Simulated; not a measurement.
# Ru2LiO6Ag3, PBE: a self-consistent calculation at fixed positions

Program: an electronic-structure code (development build), plane waves with its own PAW datasets. The cell is disordered. It was generated, and needn't be a real material.

## Input

Lengths are in Å, energies in eV and positions fractional. Keys for the starting density, mixing and convergence are left out.

```yaml
crystal:
  lattice:
    - [5.407731, -0.889041, -1.181033]
    - [0.395691, 5.3481, -0.961393]
    - [0.165866, 1.088524, 5.029679]
  atoms:
    - { symbol: Ru, position: [0.930436, 0.887885, 0.900365] }
    - { symbol: Ru, position: [0.741861, 0.111512, 0.394431] }
    - { symbol: Li, position: [0.88857, 0.376954, 0.827255] }
    - { symbol: O, position: [0.590763, 0.151752, 0.911346] }
    - { symbol: O, position: [0.278637, 0.677835, 0.038564] }
    - { symbol: O, position: [0.938177, 0.445096, 0.244564] }
    - { symbol: O, position: [0.550014, 0.847442, 0.022604] }
    - { symbol: O, position: [0.532666, 0.912753, 0.680788] }
    - { symbol: O, position: [0.093933, 0.977522, 0.332088] }
    - { symbol: Ag, position: [0.627582, 0.613331, 0.419491] }
    - { symbol: Ag, position: [0.190334, 0.642002, 0.585697] }
    - { symbol: Ag, position: [0.296909, 0.272389, 0.14764] }
kpoints:
  mp_grid: { grid: [4, 4, 4], shift: [0.0, 0.5, 0.0] }
magnetization:
  spin_polarized: false
scf:
  occupations: { method: fermi_dirac }
  lower_state_search: "off"
hamiltonian:
  pseudopotentials: { kind: paw }
  xc: pbe
basis:
  ecutwfc: 420
```

## Result

- Free energy: -38116.8282 eV per cell, -3176.4024 eV per atom (its zero depends on the PAW datasets)
- Energy extrapolated to zero smearing: -38116.6432 eV per cell
- Valence electrons: 128
- k-points at the start of the run: 32
- Spin: not polarised

Electrons near each atom are the smooth valence density's integral over a sphere (radii in Å: Ru 1.40, Li 1.40, O 0.95, Ag 1.40). The spheres may overlap, only waves up to 11 Å⁻¹ are summed, and the values aren't ionic charges.

| Atom | Electrons |
|---|---|
| Ru 1 | 14.74 |
| Ru 2 | 14.80 |
| Li 3 | 3.05 |
| O 4 | 5.43 |
| O 5 | 5.45 |
| O 6 | 5.46 |
| O 7 | 5.43 |
| O 8 | 5.47 |
| O 9 | 5.46 |
| Ag 10 | 18.11 |
| Ag 11 | 18.05 |
| Ag 12 | 18.06 |

Long-wave Fourier components of the smooth valence density, as the integral over the cell of the density times exp(-iG·r), in electrons:

| h k l | d, Å | Re | Im |
|---|---|---|---|
| 1 0 0 | 5.479 | -3.18 | 0.75 |
| 0 1 0 | 5.440 | 2.25 | 12.2 |
| 0 0 1 | 5.034 | -6.75 | -15.2 |
| 1 0 -1 | 4.160 | 2.69 | -16.1 |
| 1 -1 0 | 3.943 | 1.43 | 11.9 |
| 1 1 0 | 3.782 | 3.13 | 17.7 |
| 0 1 1 | 3.747 | -5.47 | -5.63 |
| 0 1 -1 | 3.644 | 33.4 | -18.4 |
| 1 -1 -1 | 3.395 | 13.0 | 11.7 |
| 1 0 1 | 3.375 | 2.18 | -4.96 |
| 1 1 -1 | 3.220 | -2.38 | 2.53 |
| 1 -1 1 | 2.877 | 7.98 | -21.6 |
| 1 1 1 | 2.859 | -25.0 | 14.4 |
| 2 0 0 | 2.739 | -12.3 | -12.6 |

This state isn't known to be the ground state.
